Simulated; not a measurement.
# Ca3V2O8, a composed functional: a self-consistent calculation at fixed positions

Program: an electronic-structure code (development build), plane waves with its own PAW datasets. The cell is disordered. It was generated, and needn't be a real material.

## Input

Lengths are in Å, energies in eV and positions fractional. Keys for the starting density, mixing and convergence are left out.

```yaml
crystal:
  lattice:
    - [4.867665, -0.250653, 0.159187]
    - [0.720426, 5.801113, 0.75525]
    - [-0.379389, 0.588727, 6.090171]
  atoms:
    - { symbol: Ca, position: [0.343987, 0.329955, 0.303211] }
    - { symbol: Ca, position: [0.507188, 0.736002, 0.62644] }
    - { symbol: Ca, position: [0.865421, 0.022111, 0.261358] }
    - { symbol: V, position: [0.073264, 0.087994, 0.70149] }
    - { symbol: V, position: [0.921945, 0.65368, 0.005109] }
    - { symbol: O, position: [0.111466, 0.653017, 0.417806] }
    - { symbol: O, position: [0.53094, 0.296792, 0.681429] }
    - { symbol: O, position: [0.60823, 0.667993, 0.267753] }
    - { symbol: O, position: [0.12557, 0.318198, 0.946233] }
    - { symbol: O, position: [0.447864, 0.656604, 0.019711] }
    - { symbol: O, position: [0.6395, 0.360479, 0.985496] }
    - { symbol: O, position: [0.685347, 0.017596, 0.889529] }
    - { symbol: O, position: [0.248963, 0.901558, 0.047765] }
kpoints:
  mp_grid: { grid: [4, 3, 3], shift: [0.5, 0.5, 0.5] }
magnetization:
  spin_polarized: false
scf:
  occupations: { method: fermi_dirac }
  lower_state_search: "off"
hamiltonian:
  pseudopotentials: { kind: paw }
  xc: { exchange: r2scan, correlation: pbe }
basis:
  ecutwfc: 500
```

## Result

- Free energy: -15832.3592 eV per cell, -1217.8738 eV per atom (its zero depends on the PAW datasets)
- Energy extrapolated to zero smearing: -15832.1802 eV per cell
- Valence electrons: 104
- k-points at the start of the run: 18
- Spin: not polarised

Electrons near each atom are the smooth valence density's integral over a sphere (radii in Å: Ca 1.40, V 1.40, O 0.95). The spheres may overlap, only waves up to 11 Å⁻¹ are summed, and the values aren't ionic charges.

| Atom | Electrons |
|---|---|
| Ca 1 | 8.63 |
| Ca 2 | 8.47 |
| Ca 3 | 8.58 |
| V 4 | 11.67 |
| V 5 | 11.75 |
| O 6 | 5.52 |
| O 7 | 5.42 |
| O 8 | 5.53 |
| O 9 | 5.51 |
| O 10 | 5.48 |
| O 11 | 5.47 |
| O 12 | 5.48 |
| O 13 | 5.51 |

Long-wave Fourier components of the smooth valence density, as its integral over the cell times exp(-iG·r), in electrons:

| h k l | d, Å | Re | Im |
|---|---|---|---|
| 0 0 1 | 5.980 | 17.0 | 0.66 |
| 0 1 0 | 5.737 | 0.01 | 4.97 |
| 1 0 0 | 4.856 | 0.10 | -1.10 |
| 0 1 1 | 4.679 | 4.55 | 11.3 |
| 1 1 0 | 3.872 | 6.65 | 0.62 |
| 1 0 -1 | 3.869 | 4.04 | 7.17 |
| 0 1 -1 | 3.752 | -11.5 | -5.24 |
| 1 0 1 | 3.678 | 4.88 | 6.66 |
| 1 -1 0 | 3.560 | 16.1 | 2.93 |
| 1 1 1 | 3.419 | 6.39 | 0.92 |
| 1 -1 -1 | 3.322 | -5.75 | -4.71 |
| 1 1 -1 | 3.104 | -14.4 | -3.42 |
| 0 0 2 | 2.990 | 3.17 | -0.51 |
| 0 1 2 | 2.925 | -9.58 | 9.59 |

This state isn't known to be the ground state.
